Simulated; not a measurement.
# W2O4, r2SCAN: a self-consistent calculation at fixed positions

Program: an electronic-structure code (development build), plane waves with its own PAW datasets. The cell is a known structure type with other elements put in, at an estimated volume. It was generated, and needn't be a real material.

## Input

Lengths are in Å, energies in eV and positions fractional. Keys for the starting density, mixing and convergence are left out.

```yaml
crystal:
  lattice:
    - [4.62410477, 0.0, 0.0]
    - [0.0, 4.62410477, 0.0]
    - [0.0, 0.0, 3.03966303]
  atoms:
    - { symbol: W, position: [0.0, 0.0, 0.0], spin: 2.0 }
    - { symbol: W, position: [0.5, 0.5, 0.5], spin: 2.0 }
    - { symbol: O, position: [0.304, 0.304, 0.0] }
    - { symbol: O, position: [0.696, 0.696, 0.0] }
    - { symbol: O, position: [0.804, 0.196, 0.5] }
    - { symbol: O, position: [0.196, 0.804, 0.5] }
kpoints:
  mp_grid: { grid: [4, 4, 6], shift: [0.0, 0.0, 0.5] }
magnetization:
  spin_polarized: true
scf:
  occupations: { method: fermi_dirac }
hamiltonian:
  pseudopotentials: { kind: paw }
  xc: r2scan
basis:
  ecutwfc: 500
```

## Result

- Free energy: -23069.2861 eV per cell, -3844.8810 eV per atom (its zero depends on the PAW datasets)
- Energy extrapolated to zero smearing: -23069.2370 eV per cell
- Valence electrons: 52
- k-points at the start of the run: 18
- Spin: collinear
- Total spin moment of the cell: about 3.8 μB

Electrons near each atom are the smooth valence density's integral over a sphere (radii in Å: W 1.40, O 0.95). The spheres may overlap, only waves up to 11 Å⁻¹ are summed, and the values aren't ionic charges. The spin moments are the program's own, from other spheres that don't overlap.

| Atom | Electrons | Spin moment, μB |
|---|---|---|
| W 1 | 13.17 | 0.92 |
| W 2 | 13.17 | 0.92 |
| O 3 | 5.91 | 0.05 |
| O 4 | 5.91 | 0.05 |
| O 5 | 5.91 | 0.05 |
| O 6 | 5.91 | 0.05 |

Long-wave Fourier components of the smooth valence density, as its integral over the cell times exp(-iG·r), in electrons:

| h k l | d, Å | Re | Im |
|---|---|---|---|
| 1 1 0 | 3.270 | 17.9 | 0.00 |
| 1 -1 0 | 3.270 | 17.9 | 0.00 |
| 0 1 1 | 2.540 | 6.58 | 0.00 |
| 0 1 -1 | 2.540 | 6.58 | 0.00 |
| 1 0 1 | 2.540 | 6.58 | 0.00 |
| 1 0 -1 | 2.540 | 6.58 | 0.00 |
| 0 2 0 | 2.312 | -0.89 | 0.00 |
| 2 0 0 | 2.312 | -0.89 | 0.00 |
| 1 1 1 | 2.226 | -12.4 | 0.00 |
| 1 1 -1 | 2.226 | -12.4 | 0.00 |
| 1 -1 1 | 2.226 | 12.4 | 0.00 |
| 1 -1 -1 | 2.226 | 12.4 | 0.00 |
| 1 2 0 | 2.068 | 7.63 | 0.00 |
| 1 -2 0 | 2.068 | -7.63 | 0.00 |

This state isn't known to be the ground state.
